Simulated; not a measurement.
# Hg4In8S16, a composed functional: a self-consistent calculation at fixed positions

Program: an electronic-structure code (development build), plane waves with its own PAW datasets. The cell is a slab in vacuum. It was generated, and needn't be a real material.

## Input

Lengths are in Å, energies in eV and positions fractional. Keys for the starting density, mixing and convergence are left out.

```yaml
crystal:
  lattice:
    - [7.55014, 0.0, 0.0]
    - [0.199392, 10.646505, 0.0]
    - [0.0, 0.0, 18.971677]
  atoms:
    - { symbol: Hg, position: [0.408766, 0.382672, 0.152676] }
    - { symbol: Hg, position: [0.953387, 0.89729, 0.3568] }
    - { symbol: Hg, position: [0.89551, 0.631087, 0.15972] }
    - { symbol: Hg, position: [0.386565, 0.132959, 0.350196] }
    - { symbol: In, position: [0.625159, 0.010453, 0.145479] }
    - { symbol: In, position: [0.192832, 0.493025, 0.333574] }
    - { symbol: In, position: [0.144803, 0.002486, 0.140373] }
    - { symbol: In, position: [0.696891, 0.517969, 0.34967] }
    - { symbol: In, position: [0.383935, 0.770819, 0.060779] }
    - { symbol: In, position: [0.897214, 0.279177, 0.257827] }
    - { symbol: In, position: [0.919745, 0.245008, 0.04877] }
    - { symbol: In, position: [0.390449, 0.798841, 0.223897] }
    - { symbol: S, position: [0.197601, 0.775115, 0.162944] }
    - { symbol: S, position: [0.671472, 0.275333, 0.343128] }
    - { symbol: S, position: [0.639646, 0.239448, 0.153347] }
    - { symbol: S, position: [0.139434, 0.772103, 0.343749] }
    - { symbol: S, position: [0.867548, 0.494964, 0.050261] }
    - { symbol: S, position: [0.388522, 0.998872, 0.249411] }
    - { symbol: S, position: [0.385164, 0.523201, 0.049104] }
    - { symbol: S, position: [0.885883, 0.029843, 0.23545] }
    - { symbol: S, position: [0.674462, 0.778136, 0.159771] }
    - { symbol: S, position: [0.117504, 0.276431, 0.347206] }
    - { symbol: S, position: [0.129199, 0.277828, 0.153183] }
    - { symbol: S, position: [0.645429, 0.757202, 0.345127] }
    - { symbol: S, position: [0.392594, 0.014739, 0.076901] }
    - { symbol: S, position: [0.914211, 0.49285, 0.255154] }
    - { symbol: S, position: [0.871654, 0.020704, 0.069886] }
    - { symbol: S, position: [0.42723, 0.521191, 0.262184] }
kpoints:
  mp_grid: { grid: [3, 2, 1], shift: [0.0, 0.5, 0.0] }
magnetization:
  spin_polarized: false
scf:
  occupations: { method: fermi_dirac }
  lower_state_search: "off"
hamiltonian:
  pseudopotentials: { kind: paw }
  xc: { exchange: r2scan, correlation: pbesol }
basis:
  ecutwfc: 500
```

## Result

- Free energy: -114867.2716 eV per cell, -4102.4026 eV per atom (its zero depends on the PAW datasets)
- Energy extrapolated to zero smearing: -114867.1865 eV per cell
- Valence electrons: 280
- k-points at the start of the run: 3
- Spin: not polarised

Electrons near each atom are the smooth valence density's integral over a sphere (radii in Å: Hg 1.40, In 1.40, S 1.32). The spheres may overlap, only waves up to 11 Å⁻¹ are summed, and the values aren't ionic charges.

| Atom | Electrons |
|---|---|
| Hg 1 | 18.77 |
| Hg 2 | 18.95 |
| Hg 3 | 18.73 |
| Hg 4 | 18.52 |
| In 5 | 11.86 |
| In 6 | 11.52 |
| In 7 | 11.62 |
| In 8 | 11.37 |
| In 9 | 11.36 |
| In 10 | 11.70 |
| In 11 | 11.28 |
| In 12 | 12.30 |
| S 13 | 6.20 |
| S 14 | 5.38 |
| S 15 | 5.53 |
| S 16 | 5.98 |
| S 17 | 5.11 |
| S 18 | 5.67 |
| S 19 | 5.15 |
| S 20 | 5.35 |
| S 21 | 5.59 |
| S 22 | 5.47 |
| S 23 | 5.44 |
| S 24 | 5.18 |
| S 25 | 5.70 |
| S 26 | 5.70 |
| S 27 | 5.51 |
| S 28 | 5.50 |

Long-wave Fourier components of the smooth valence density, as its integral over the cell times exp(-iG·r), in electrons:

| h k l | d, Å | Re | Im |
|---|---|---|---|
| 0 0 1 | 18.972 | 47.0 | -211 |
| 0 1 0 | 10.646 | 4.67 | -3.14 |
| 0 0 2 | 9.486 | -68.0 | -33.0 |
| 0 1 1 | 9.284 | -1.52 | -1.63 |
| 0 1 -1 | 9.284 | 1.45 | 3.52 |
| 1 0 0 | 7.549 | 3.69 | -6.05 |
| 0 1 2 | 7.082 | 9.57 | -2.75 |
| 0 1 -2 | 7.082 | -0.94 | 1.32 |
| 1 0 1 | 7.014 | -10.7 | -2.27 |
| 1 0 -1 | 7.014 | -0.63 | 1.67 |
| 0 0 3 | 6.324 | 15.7 | -37.2 |
| 1 1 0 | 6.213 | 0.84 | -7.71 |
| 1 -1 0 | 6.104 | -3.01 | -9.87 |
| 1 0 2 | 5.907 | 0.27 | 12.7 |

This state isn't known to be the ground state.
